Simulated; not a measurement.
# Rb4HgO6, r2SCAN: a self-consistent calculation at fixed positions

Program: an electronic-structure code (development build), plane waves with its own PAW datasets. The cell is disordered. It was generated, and needn't be a real material.

## Input

Lengths are in Å, energies in eV and positions fractional. Keys for the starting density, mixing and convergence are left out.

```yaml
crystal:
  lattice:
    - [9.084795, -1.1792, 0.319314]
    - [-0.116982, 5.027098, 0.50251]
    - [-0.48662, 0.308872, 6.258447]
  atoms:
    - { symbol: Rb, position: [0.433285, 0.162086, 0.476699] }
    - { symbol: Hg, position: [0.653833, 0.743103, 0.367827] }
    - { symbol: Rb, position: [0.776339, 0.57501, 0.926143] }
    - { symbol: Rb, position: [0.017332, 0.795854, 0.430144] }
    - { symbol: Rb, position: [0.128755, 0.231097, 0.885132] }
    - { symbol: O, position: [0.401004, 0.850256, 0.115625] }
    - { symbol: O, position: [0.299279, 0.637085, 0.401136] }
    - { symbol: O, position: [0.709085, 0.081402, 0.696523] }
    - { symbol: O, position: [0.431583, 0.499921, 0.845459] }
    - { symbol: O, position: [0.813457, 0.04944, 0.137632] }
    - { symbol: O, position: [0.595796, 0.048357, 0.973271] }
kpoints:
  mp_grid: { grid: [2, 4, 3], shift: [0.0, 0.5, 0.5] }
magnetization:
  spin_polarized: false
scf:
  occupations: { method: fermi_dirac, width: 0.1198 }
  lower_state_search: "off"
hamiltonian:
  pseudopotentials: { kind: paw }
  xc: r2scan
basis:
  ecutwfc: 500
```

## Result

- Free energy: -30333.2833 eV per cell, -2757.5712 eV per atom (its zero depends on the PAW datasets)
- Energy extrapolated to zero smearing: -30333.0313 eV per cell
- Valence electrons: 92
- k-points at the start of the run: 12
- Spin: not polarised

Electrons near each atom are the smooth valence density's integral over a sphere (radii in Å: Rb 1.40, Hg 1.40, O 0.95). The spheres may overlap, only waves up to 11 Å⁻¹ are summed, and the values aren't ionic charges.

| Atom | Electrons |
|---|---|
| Rb 1 | 7.48 |
| Hg 2 | 18.40 |
| Rb 3 | 7.48 |
| Rb 4 | 7.46 |
| Rb 5 | 7.43 |
| O 6 | 5.20 |
| O 7 | 5.33 |
| O 8 | 5.30 |
| O 9 | 5.24 |
| O 10 | 5.39 |
| O 11 | 5.17 |

Long-wave Fourier components of the smooth valence density, as its integral over the cell times exp(-iG·r), in electrons:

| h k l | d, Å | Re | Im |
|---|---|---|---|
| 1 0 0 | 9.063 | -19.6 | 16.5 |
| 0 0 1 | 6.212 | -3.51 | -9.62 |
| 1 0 -1 | 5.189 | -1.06 | -2.94 |
| 1 0 1 | 5.061 | 8.07 | 5.92 |
| 0 1 0 | 4.946 | 8.68 | 16.3 |
| 1 -1 0 | 4.627 | 9.47 | 13.7 |
| 2 0 0 | 4.532 | -7.84 | -6.73 |
| 0 1 1 | 4.174 | 22.7 | -19.9 |
| 1 1 0 | 4.104 | -10.3 | 2.45 |
| 1 -1 -1 | 4.007 | -10.7 | 7.09 |
| 2 0 -1 | 3.709 | -2.23 | 4.34 |
| 0 1 -1 | 3.623 | -19.4 | -8.25 |
| 2 0 1 | 3.615 | -1.52 | 7.65 |
| 1 1 1 | 3.607 | -2.94 | -3.57 |

This state isn't known to be the ground state.
